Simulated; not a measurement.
# Hg6Se6, a composed functional: a self-consistent calculation at fixed positions

Program: an electronic-structure code (development build), plane waves with its own PAW datasets. The cell is a slab in vacuum. It was generated, and needn't be a real material.

## Input

Lengths are in Å, energies in eV and positions fractional. Keys for the starting density, mixing and convergence are left out.

```yaml
crystal:
  lattice:
    - [4.076567, 0.0, 0.0]
    - [-2.144814, 3.6731, 0.0]
    - [0.0, 0.0, 29.577919]
  atoms:
    - { symbol: Hg, position: [0.465093, 0.099244, 0.185508] }
    - { symbol: Hg, position: [0.269697, 0.948134, 0.514134] }
    - { symbol: Hg, position: [0.943293, 0.259939, 0.295439] }
    - { symbol: Hg, position: [0.781148, 0.189387, 0.621245] }
    - { symbol: Hg, position: [0.599773, 0.624858, 0.073051] }
    - { symbol: Hg, position: [0.64179, 0.64705, 0.407846] }
    - { symbol: Se, position: [0.190119, 0.036222, 0.029878] }
    - { symbol: Se, position: [0.111028, 0.008337, 0.34921] }
    - { symbol: Se, position: [0.971522, 0.217509, 0.141585] }
    - { symbol: Se, position: [0.922755, 0.167684, 0.47026] }
    - { symbol: Se, position: [0.674408, 0.706107, 0.251896] }
    - { symbol: Se, position: [0.721713, 0.714024, 0.569006] }
kpoints:
  mp_grid: { grid: [5, 5, 1], shift: [0.5, 0.5, 0.0] }
magnetization:
  spin_polarized: false
scf:
  occupations: { method: methfessel_paxton, width: 0.1877 }
  lower_state_search: "off"
hamiltonian:
  pseudopotentials: { kind: paw }
  xc:
    exchange: { pbe: { weight: 1.0, kappa: 0.662, mu: 0.1317 } }
    correlation: { pbe: { weight: 1.0, beta: 0.0605 } }
basis:
  ecutwfc: 420
```

## Result

- Free energy: -114544.9984 eV per cell, -9545.4165 eV per atom (its zero depends on the PAW datasets)
- Energy extrapolated to zero smearing: -114544.9964 eV per cell
- Valence electrons: 216
- k-points at the start of the run: 13
- Spin: not polarised

Electrons near each atom are the smooth valence density's integral over a sphere (radii in Å: Hg 1.40, Se 1.40). The spheres may overlap, only waves up to 11 Å⁻¹ are summed, and the values aren't ionic charges.

| Atom | Electrons |
|---|---|
| Hg 1 | 18.68 |
| Hg 2 | 18.71 |
| Hg 3 | 18.84 |
| Hg 4 | 18.55 |
| Hg 5 | 18.57 |
| Hg 6 | 18.57 |
| Se 7 | 14.91 |
| Se 8 | 15.29 |
| Se 9 | 15.14 |
| Se 10 | 15.05 |
| Se 11 | 15.01 |
| Se 12 | 15.04 |

Long-wave Fourier components of the smooth valence density, as its integral over the cell times exp(-iG·r), in electrons:

| h k l | d, Å | Re | Im |
|---|---|---|---|
| 0 0 1 | 29.578 | -44.7 | -82.0 |
| 0 0 2 | 14.789 | 25.4 | -36.3 |
| 0 0 3 | 9.859 | -5.07 | 3.32 |
| 0 0 4 | 7.394 | -2.84 | -29.0 |
| 0 0 5 | 5.916 | 4.82 | -12.8 |
| 0 0 6 | 4.930 | 1.54 | -0.78 |
| 0 0 7 | 4.225 | -3.57 | -25.9 |
| 0 0 8 | 3.697 | 1.59 | -20.6 |
| 0 1 0 | 3.673 | 37.3 | -12.2 |
| 0 1 1 | 3.645 | -18.9 | -13.6 |
| 0 1 -1 | 3.645 | -4.29 | 3.65 |
| 1 -1 0 | 3.608 | 35.9 | 8.84 |
| 1 -1 1 | 3.582 | 9.38 | -32.9 |
| 1 -1 -1 | 3.582 | -3.11 | 16.3 |

This state isn't known to be the ground state.
